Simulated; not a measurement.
# Zr2Zn2, PBE: a self-consistent calculation at fixed positions

Program: an electronic-structure code (development build), plane waves with its own PAW datasets. The cell is a known structure type with other elements put in, at an estimated volume. It was generated, and needn't be a real material.

## Input

Lengths are in Å, energies in eV and positions fractional. Keys for the starting density, mixing and convergence are left out.

```yaml
crystal:
  lattice:
    - [3.076289, 0.0, 0.0]
    - [-1.538144, 2.66415, 0.0]
    - [-1.538144, 0.88805, 8.216961]
  atoms:
    - { symbol: Zr, position: [0.2092, 0.7908, 0.6276] }
    - { symbol: Zr, position: [0.7908, 0.2092, 0.3724] }
    - { symbol: Zn, position: [0.3917, 0.6083, 0.1751] }
    - { symbol: Zn, position: [0.6083, 0.3917, 0.8249] }
kpoints:
  mp_grid: { grid: [7, 7, 3], shift: [0.0, 0.0, 0.5] }
magnetization:
  spin_polarized: false
scf:
  occupations: { method: fermi_dirac, width: 0.0918 }
  lower_state_search: "off"
hamiltonian:
  pseudopotentials: { kind: paw }
  xc: pbe
basis:
  ecutwfc: 420
```

## Result

- Free energy: -15001.3861 eV per cell, -3750.3465 eV per atom (its zero depends on the PAW datasets)
- Energy extrapolated to zero smearing: -15001.3572 eV per cell
- Valence electrons: 48
- k-points at the start of the run: 44
- Spin: not polarised

Electrons near each atom are the smooth valence density's integral over a sphere (radii in Å: Zr 1.40, Zn 1.40). The spheres may overlap, only waves up to 11 Å⁻¹ are summed, and the values aren't ionic charges.

| Atom | Electrons |
|---|---|
| Zr 1 | 10.76 |
| Zr 2 | 10.76 |
| Zn 3 | 11.66 |
| Zn 4 | 11.66 |

Long-wave Fourier components of the smooth valence density, as its integral over the cell times exp(-iG·r), in electrons:

| h k l | d, Å | Re | Im |
|---|---|---|---|
| 0 0 1 | 8.217 | -4.77 | 0.00 |
| 0 0 2 | 4.109 | -12.1 | 0.00 |
| 0 0 3 | 2.739 | -7.77 | 0.00 |
| 0 1 0 | 2.649 | -9.52 | 0.00 |
| 1 0 0 | 2.649 | -9.52 | 0.00 |
| 1 -1 -1 | 2.649 | -9.51 | 0.00 |
| 0 1 1 | 2.604 | -5.34 | 0.00 |
| 1 0 -1 | 2.604 | -5.34 | 0.00 |
| 1 -1 0 | 2.604 | -5.34 | 0.00 |
| 0 1 -1 | 2.445 | -8.77 | 0.00 |
| 1 0 1 | 2.445 | -8.77 | 0.00 |
| 1 -1 -2 | 2.445 | -8.77 | 0.00 |
| 0 1 2 | 2.344 | 22.0 | 0.00 |
| 1 0 -2 | 2.344 | 22.0 | 0.00 |

This state isn't known to be the ground state.
